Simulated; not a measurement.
# Ni2In3, r2SCAN: a self-consistent calculation at fixed positions

Program: an electronic-structure code (development build), plane waves with its own PAW datasets. The cell is strained, with displaced atoms. It was generated, and needn't be a real material.

## Input

Lengths are in Å, energies in eV and positions fractional. Keys for the starting density, mixing and convergence are left out.

```yaml
crystal:
  lattice:
    - [2.256748, 3.880806, 0.049132]
    - [-2.141236, 3.814115, 0.06332]
    - [-0.016806, 0.076903, 5.248646]
  atoms:
    - { symbol: Ni, position: [0.332422, 0.330605, 0.158116] }
    - { symbol: Ni, position: [0.69041, 0.686978, 0.892557] }
    - { symbol: In, position: [0.2996, 0.347599, 0.61939] }
    - { symbol: In, position: [0.679759, 0.645705, 0.351989] }
    - { symbol: In, position: [0.95311, 0.019866, 0.990372] }
kpoints:
  mp_grid: { grid: [5, 5, 4], shift: [0.5, 0.5, 0.0] }
magnetization:
  spin_polarized: false
scf:
  occupations: { method: fermi_dirac }
  lower_state_search: "off"
hamiltonian:
  pseudopotentials: { kind: paw }
  xc: r2scan
basis:
  ecutwfc: 500
```

## Result

- Free energy: -28526.5081 eV per cell, -5705.3016 eV per atom (its zero depends on the PAW datasets)
- Energy extrapolated to zero smearing: -28526.4892 eV per cell
- Valence electrons: 75
- k-points at the start of the run: 51
- Spin: not polarised

Electrons near each atom are the smooth valence density's integral over a sphere (radii in Å: Ni 1.38, In 1.40). The spheres may overlap, only waves up to 11 Å⁻¹ are summed, and the values aren't ionic charges.

| Atom | Electrons |
|---|---|
| Ni 1 | 17.75 |
| Ni 2 | 17.81 |
| In 3 | 11.58 |
| In 4 | 11.64 |
| In 5 | 11.67 |

Long-wave Fourier components of the smooth valence density, as the integral over the cell of the density times exp(-iG·r), in electrons:

| h k l | d, Å | Re | Im |
|---|---|---|---|
| 0 0 1 | 5.247 | 18.2 | -4.13 |
| 1 0 0 | 3.868 | -11.0 | 3.17 |
| 1 1 0 | 3.845 | -19.4 | 3.11 |
| 0 1 0 | 3.768 | -14.8 | -0.61 |
| 1 1 1 | 3.146 | 7.69 | -0.25 |
| 1 0 1 | 3.126 | -4.16 | 11.2 |
| 1 0 -1 | 3.100 | 11.2 | 2.90 |
| 0 1 1 | 3.091 | -2.93 | 6.91 |
| 1 1 -1 | 3.059 | -4.74 | -0.11 |
| 0 1 -1 | 3.031 | 14.6 | -0.11 |
| 0 0 2 | 2.623 | 2.86 | 1.36 |
| 2 1 0 | 2.244 | 37.6 | -0.32 |
| 1 -1 0 | 2.198 | 37.9 | 2.25 |
| 1 1 2 | 2.197 | 31.6 | -4.08 |

This state isn't known to be the ground state. Spin polarisation was switched off, and a magnetic state may lie much lower.
